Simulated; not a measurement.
# TeCu2Na2F6C, PBEsol: a self-consistent calculation at fixed positions

Program: an electronic-structure code (development build), plane waves with its own PAW datasets. The cell is a crystal's, with a point defect. It was generated, and needn't be a real material.

## Input

Lengths are in Å, energies in eV and positions fractional. Keys for the starting density, mixing and convergence are left out.

```yaml
crystal:
  lattice:
    - [3.121803, 4.624502, -0.082963]
    - [3.0937, -4.606018, 0.01952]
    - [2.664502, 0.071957, -5.89451]
  atoms:
    - { symbol: Te, position: [0.003574, 0.989012, 0.012773] }
    - { symbol: Cu, position: [0.648679, 0.332071, 0.011586] }
    - { symbol: Cu, position: [0.343959, 0.670796, 0.991162] }
    - { symbol: Na, position: [0.18312, 0.797731, 0.513527] }
    - { symbol: Na, position: [0.82293, 0.178865, 0.497773] }
    - { symbol: F, position: [0.356645, 0.038081, 0.792478] }
    - { symbol: F, position: [0.966919, 0.637429, 0.219621] }
    - { symbol: F, position: [0.635033, 0.981203, 0.210442] }
    - { symbol: F, position: [0.015303, 0.361494, 0.789561] }
    - { symbol: F, position: [0.764007, 0.772315, 0.836272] }
    - { symbol: F, position: [0.235855, 0.253269, 0.168676] }
    - { symbol: C, position: [0.483465, 0.444466, 0.407396] }
kpoints:
  mp_grid: { grid: [4, 4, 3], shift: [0.5, 0.5, 0.5] }
magnetization:
  spin_polarized: false
scf:
  occupations: { method: fermi_dirac }
  lower_state_search: "off"
hamiltonian:
  pseudopotentials: { kind: paw }
  xc: pbesol
basis:
  ecutwfc: 420
```

## Result

- Free energy: -28070.3497 eV per cell, -2339.1958 eV per atom (its zero depends on the PAW datasets)
- Energy extrapolated to zero smearing: -28070.2460 eV per cell
- Valence electrons: 118
- k-points at the start of the run: 24
- Spin: not polarised

Electrons near each atom are the smooth valence density's integral over a sphere (radii in Å: Te 1.40, Cu 1.40, Na 1.40, F 0.96, C 1.06). The spheres may overlap, only waves up to 11 Å⁻¹ are summed, and the values aren't ionic charges.

| Atom | Electrons |
|---|---|
| Te 1 | 14.22 |
| Cu 2 | 18.40 |
| Cu 3 | 18.37 |
| Na 4 | 8.22 |
| Na 5 | 8.21 |
| F 6 | 6.72 |
| F 7 | 6.71 |
| F 8 | 6.70 |
| F 9 | 6.68 |
| F 10 | 6.69 |
| F 11 | 6.69 |
| C 12 | 3.05 |

Long-wave Fourier components of the smooth valence density, as its integral over the cell times exp(-iG·r), in electrons:

| h k l | d, Å | Re | Im |
|---|---|---|---|
| 0 0 1 | 5.866 | 42.0 | -2.97 |
| 0 1 0 | 4.819 | 3.33 | -0.60 |
| 1 0 0 | 4.803 | 1.56 | -0.71 |
| 1 0 1 | 4.656 | -7.05 | 1.39 |
| 1 -1 0 | 4.614 | -10.1 | -1.16 |
| 0 1 1 | 4.590 | -7.80 | 2.92 |
| 1 -1 1 | 3.666 | 6.11 | -3.54 |
| 1 -1 -1 | 3.589 | 8.80 | 0.95 |
| 0 1 -1 | 3.214 | -4.19 | -0.48 |
| 1 0 -1 | 3.183 | -12.5 | -1.43 |
| 1 1 1 | 3.101 | 27.4 | -1.87 |
| 1 0 2 | 3.057 | -9.56 | -3.97 |
| 0 1 2 | 3.015 | -10.3 | -1.36 |
| 0 0 2 | 2.933 | 27.1 | 0.00 |

This state isn't known to be the ground state.
